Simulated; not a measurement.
# S2TlIr2, PBE: a self-consistent calculation at fixed positions

Program: an electronic-structure code (development build), plane waves with its own PAW datasets. The cell is a known structure type with other elements put in, at an estimated volume. It was generated, and needn't be a real material.

## Input

Lengths are in Å, energies in eV and positions fractional. Keys for the starting density, mixing and convergence are left out.

```yaml
crystal:
  lattice:
    - [0.0, 3.84458451, 0.0]
    - [3.84458451, 0.0, 0.0]
    - [1.92229226, 1.92229226, -6.63161185]
  atoms:
    - { symbol: S, position: [0.36, 0.36, 0.28] }
    - { symbol: S, position: [0.64, 0.64, 0.72] }
    - { symbol: Tl, position: [0.0, 0.0, 0.0] }
    - { symbol: Ir, position: [0.75, 0.25, 0.5] }
    - { symbol: Ir, position: [0.25, 0.75, 0.5] }
kpoints:
  mp_grid: { grid: [5, 5, 3], shift: [0.5, 0.5, 0.0] }
magnetization:
  spin_polarized: true
  magnetic_field: -145.59
scf:
  occupations: { method: fermi_dirac }
hamiltonian:
  pseudopotentials: { kind: paw }
  xc: pbe
basis:
  ecutwfc: 420
```

## Result

- Free energy: -37118.3159 eV per cell, -7423.6632 eV per atom (its zero depends on the PAW datasets)
- Energy extrapolated to zero smearing: -37118.2385 eV per cell
- Valence electrons: 59
- k-points at the start of the run: 24
- Spin: collinear
- Total spin moment of the cell: about -0.1 μB

Electrons near each atom are the smooth valence density's integral over a sphere (radii in Å: S 1.32, Tl 1.40, Ir 1.40). The spheres may overlap, only waves up to 11 Å⁻¹ are summed, and the values aren't ionic charges. The spin moments are the program's own, from other spheres that don't overlap.

| Atom | Electrons | Spin moment, μB |
|---|---|---|
| S 1 | 5.54 | -0.01 |
| S 2 | 5.54 | -0.01 |
| Tl 3 | 11.16 | 0.00 |
| Ir 4 | 16.18 | -0.02 |
| Ir 5 | 16.18 | -0.02 |

Long-wave Fourier components of the smooth valence density, as its integral over the cell times exp(-iG·r), in electrons:

| h k l | d, Å | Re | Im |
|---|---|---|---|
| 0 0 1 | 6.632 | -20.9 | 0.00 |
| 0 1 0 | 3.693 | 3.97 | 0.00 |
| 1 0 0 | 3.693 | 3.97 | 0.00 |
| 0 1 1 | 3.693 | 3.97 | 0.00 |
| 1 0 1 | 3.693 | 3.97 | 0.00 |
| 0 0 2 | 3.316 | 23.8 | 0.00 |
| 0 1 -1 | 2.901 | 10.8 | 0.00 |
| 1 0 -1 | 2.901 | 10.8 | 0.00 |
| 0 1 2 | 2.901 | 10.8 | 0.00 |
| 1 0 2 | 2.901 | 10.8 | 0.00 |
| 1 1 1 | 2.719 | -7.48 | 0.00 |
| 1 -1 0 | 2.719 | -7.48 | 0.00 |
| 1 1 0 | 2.515 | 21.2 | 0.00 |
| 1 1 2 | 2.515 | 21.2 | 0.00 |

This state isn't known to be the ground state.
